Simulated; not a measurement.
# As4I2Rb2, a composed functional: a self-consistent calculation at fixed positions

Program: an electronic-structure code (development build), plane waves with its own PAW datasets. The cell is a known structure type with other elements put in, then strained and with its atoms displaced. It was generated, and needn't be a real material.

## Input

Lengths are in Å, energies in eV and positions fractional. Keys for the starting density, mixing and convergence are left out.

```yaml
crystal:
  lattice:
    - [-0.06698, 4.85829, 4.915918]
    - [4.628425, 0.051186, 4.797752]
    - [4.637521, 4.749221, 0.042089]
  atoms:
    - { symbol: As, position: [0.135594, 0.116341, 0.137593] }
    - { symbol: As, position: [0.619854, 0.123687, 0.125904] }
    - { symbol: As, position: [0.12271, 0.127703, 0.623757] }
    - { symbol: As, position: [0.1222, 0.61872, 0.129611] }
    - { symbol: I, position: [0.997766, 0.005306, 0.994692] }
    - { symbol: I, position: [0.257795, 0.244737, 0.242357] }
    - { symbol: Rb, position: [0.500225, 0.50672, 0.492584] }
    - { symbol: Rb, position: [0.756367, 0.747418, 0.753297] }
kpoints:
  mp_grid: { grid: [2, 2, 2], shift: [0, 0, 0] }
magnetization:
  spin_polarized: false
scf:
  occupations: { method: fermi_dirac }
hamiltonian:
  pseudopotentials: { kind: paw }
  xc: { preset: r2scan0, exx: 0.261 }
basis:
  ecutwfc: 500
```

## Result

The hybrid ran on the mesh above. Its free energy and density were then corrected to a 3×4×4 mesh, by adding the change that an r2SCAN run showed between the two meshes.

- Free energy: -41034.5578 eV per cell, -5129.3197 eV per atom (its zero depends on the PAW datasets)
- Valence electrons: 112
- k-points at the start of the run: 8
- Spin: not polarised

Electrons near each atom are the smooth valence density's integral over a sphere (radii in Å: As 1.40, I 1.40, Rb 1.40). The spheres may overlap, only waves up to 11 Å⁻¹ are summed, and the values aren't ionic charges.

| Atom | Electrons |
|---|---|
| As 1 | 15.52 |
| As 2 | 15.38 |
| As 3 | 15.50 |
| As 4 | 15.43 |
| I 5 | 16.53 |
| I 6 | 17.02 |
| Rb 7 | 7.44 |
| Rb 8 | 7.44 |

Long-wave Fourier components of the smooth valence density, as its integral over the cell times exp(-iG·r), in electrons:

| h k l | d, Å | Re | Im |
|---|---|---|---|
| 1 0 0 | 5.607 | 25.0 | -26.5 |
| 1 1 1 | 5.501 | 23.7 | 27.7 |
| 0 0 1 | 5.441 | 25.5 | -26.9 |
| 0 1 0 | 5.428 | 26.3 | -26.0 |
| 1 1 0 | 4.833 | -1.41 | -0.19 |
| 1 0 1 | 4.776 | -2.62 | 1.43 |
| 0 1 1 | 4.666 | -0.24 | -1.01 |
| 2 1 1 | 3.455 | 31.8 | 1.46 |
| 1 0 -1 | 3.384 | 31.1 | -1.45 |
| 1 -1 0 | 3.357 | 30.8 | -1.45 |
| 0 1 -1 | 3.342 | 30.7 | -0.02 |
| 1 2 1 | 3.331 | 30.8 | 0.19 |
| 1 1 2 | 3.318 | 30.8 | 3.33 |
| 2 1 0 | 2.945 | -8.59 | -7.92 |

This state isn't known to be the ground state.
